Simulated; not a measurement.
# Tl2Nd6Ni4Si4Hf2, a composed functional: a self-consistent calculation at fixed positions

Program: an electronic-structure code (development build), plane waves with its own PAW datasets. The cell is a stack of two films. It was generated, and needn't be a real material.

## Input

Lengths are in Å, energies in eV and positions fractional. Keys for the starting density, mixing and convergence are left out.

```yaml
crystal:
  lattice:
    - [5.192872, -0.047446, -0.052489]
    - [-0.046478, 4.851211, 0.046464]
    - [-0.146434, 0.132327, 14.820436]
  atoms:
    - { symbol: Tl, position: [0.14194, 0.766827, 0.077385] }
    - { symbol: Tl, position: [0.127868, 0.764575, 0.385346] }
    - { symbol: Nd, position: [0.62549, 0.748628, 0.232398] }
    - { symbol: Nd, position: [0.653047, 0.747827, 0.528872] }
    - { symbol: Nd, position: [0.647633, 0.257512, 0.073509] }
    - { symbol: Nd, position: [0.622016, 0.274048, 0.387257] }
    - { symbol: Nd, position: [0.101705, 0.277239, 0.233772] }
    - { symbol: Nd, position: [0.135674, 0.257539, 0.548232] }
    - { symbol: Ni, position: [0.226789, 0.999426, 0.728922] }
    - { symbol: Ni, position: [0.444864, 0.486957, 0.913134] }
    - { symbol: Ni, position: [0.214601, 0.456006, 0.737932] }
    - { symbol: Ni, position: [0.446023, 0.988079, 0.904304] }
    - { symbol: Si, position: [0.906163, 0.235068, 0.686794] }
    - { symbol: Si, position: [0.154084, 0.741826, 0.862685] }
    - { symbol: Si, position: [0.525608, 0.236252, 0.776314] }
    - { symbol: Si, position: [0.767262, 0.748688, 0.945257] }
    - { symbol: Hf, position: [0.746767, 0.750909, 0.736381] }
    - { symbol: Hf, position: [0.962024, 0.224315, 0.905652] }
kpoints:
  mp_grid: { grid: [4, 4, 2], shift: [0.5, 0.0, 0.0] }
magnetization:
  spin_polarized: false
scf:
  occupations: { method: fermi_dirac }
  lower_state_search: "off"
hamiltonian:
  pseudopotentials: { kind: paw }
  xc: { exchange: rpbe, correlation: pbe }
basis:
  ecutwfc: 420
```

## Result

- Free energy: -124359.2731 eV per cell, -6908.8485 eV per atom (its zero depends on the PAW datasets)
- Energy extrapolated to zero smearing: -124357.6520 eV per cell
- Valence electrons: 250
- k-points at the start of the run: 16
- Spin: not polarised

Electrons near each atom are the smooth valence density's integral over a sphere (radii in Å: Tl 1.40, Nd 1.40, Ni 1.38, Si 1.40, Hf 1.40). The spheres may overlap, only waves up to 11 Å⁻¹ are summed, and the values aren't ionic charges.

| Atom | Electrons |
|---|---|
| Tl 1 | 11.37 |
| Tl 2 | 11.42 |
| Nd 3 | 11.65 |
| Nd 4 | 11.65 |
| Nd 5 | 11.67 |
| Nd 6 | 11.69 |
| Nd 7 | 11.63 |
| Nd 8 | 11.74 |
| Ni 9 | 18.40 |
| Ni 10 | 18.30 |
| Ni 11 | 18.46 |
| Ni 12 | 18.45 |
| Si 13 | 4.41 |
| Si 14 | 4.48 |
| Si 15 | 4.47 |
| Si 16 | 4.08 |
| Hf 17 | 24.06 |
| Hf 18 | 24.08 |

Long-wave Fourier components of the smooth valence density, as its integral over the cell times exp(-iG·r), in electrons:

| h k l | d, Å | Re | Im |
|---|---|---|---|
| 0 0 1 | 14.816 | 30.5 | 56.3 |
| 0 0 2 | 7.408 | -22.7 | 34.3 |
| 1 0 0 | 5.191 | -0.31 | -10.8 |
| 0 0 3 | 4.939 | -0.80 | -2.59 |
| 1 0 -1 | 4.930 | -21.9 | -4.60 |
| 1 0 1 | 4.870 | 4.72 | -1.65 |
| 0 1 0 | 4.850 | 2.09 | -4.28 |
| 0 1 1 | 4.634 | 0.89 | -9.91 |
| 0 1 -1 | 4.585 | 4.40 | -20.6 |
| 1 0 -2 | 4.291 | -12.5 | 20.4 |
| 1 0 2 | 4.213 | -7.28 | -3.32 |
| 0 1 2 | 4.092 | 16.1 | -17.4 |
| 0 1 -2 | 4.024 | -15.4 | -20.1 |
| 0 0 4 | 3.704 | 14.6 | 39.0 |

This state isn't known to be the ground state.
